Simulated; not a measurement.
# TiMn3N, ωPBEh: a self-consistent calculation at fixed positions

Program: an electronic-structure code (development build), plane waves with its own PAW datasets. The cell is a known structure type with other elements put in, at an estimated volume. It was generated, and needn't be a real material.

## Input

Lengths are in Å, energies in eV and positions fractional. Keys for the starting density, mixing and convergence are left out.

```yaml
crystal:
  lattice:
    - [3.94725, 0.0, 0.0]
    - [0.0, 3.94725, 0.0]
    - [0.0, 0.0, 3.94725]
  atoms:
    - { symbol: Ti, position: [0.0, 0.0, 0.0], spin: 1.0 }
    - { symbol: Mn, position: [0.0, 0.5, 0.5], spin: -4.5 }
    - { symbol: Mn, position: [0.5, 0.0, 0.5], spin: 4.5 }
    - { symbol: Mn, position: [0.5, 0.5, 0.0], spin: -4.5 }
    - { symbol: "N", position: [0.5, 0.5, 0.5] }
kpoints:
  mp_grid: { grid: [5, 5, 5], shift: [0, 0, 0] }
magnetization:
  spin_polarized: true
scf:
  occupations: { method: fermi_dirac, width: 0.0127 }
hamiltonian:
  pseudopotentials: { kind: paw }
  xc: wpbeh
basis:
  ecutwfc: 420
```

## Result

- Free energy: -14581.1575 eV per cell, -2916.2315 eV per atom (its zero depends on the PAW datasets)
- Energy extrapolated to zero smearing: -14581.1571 eV per cell
- Valence electrons: 62
- k-points at the start of the run: 18
- Spin: collinear
- Total spin moment of the cell: about -8.0 μB

Electrons near each atom are the smooth valence density's integral over a sphere (radii in Å: Ti 1.40, Mn 1.40, N 1.02). The spheres may overlap, only waves up to 11 Å⁻¹ are summed, and the values aren't ionic charges. The spin moments are the program's own, from other spheres that don't overlap.

| Atom | Electrons | Spin moment, μB |
|---|---|---|
| Ti 1 | 10.97 | 1.71 |
| Mn 2 | 14.88 | -3.18 |
| Mn 3 | 14.88 | -3.16 |
| Mn 4 | 14.88 | -3.18 |
| N 5 | 5.20 | 0.12 |

Long-wave Fourier components of the smooth valence density, as its integral over the cell times exp(-iG·r), in electrons:

| h k l | d, Å | Re | Im |
|---|---|---|---|
| 0 0 1 | 3.947 | -7.09 | 0.00 |
| 0 1 0 | 3.947 | -7.09 | 0.00 |
| 1 0 0 | 3.947 | -7.09 | 0.00 |
| 0 1 1 | 2.791 | 0.09 | 0.00 |
| 0 1 -1 | 2.791 | 0.09 | 0.00 |
| 1 0 1 | 2.791 | 0.09 | 0.00 |
| 1 0 -1 | 2.791 | 0.09 | 0.00 |
| 1 1 0 | 2.791 | 0.09 | 0.00 |
| 1 -1 0 | 2.791 | 0.09 | 0.00 |
| 1 1 1 | 2.279 | 28.5 | 0.00 |
| 1 1 -1 | 2.279 | 28.5 | 0.00 |
| 1 -1 1 | 2.279 | 28.5 | 0.00 |
| 1 -1 -1 | 2.279 | 28.5 | 0.00 |
| 0 0 2 | 1.974 | 29.0 | 0.00 |

This state isn't known to be the ground state. A hybrid can settle in a wrong state on a partly filled d or f shell, so these values are doubtful.
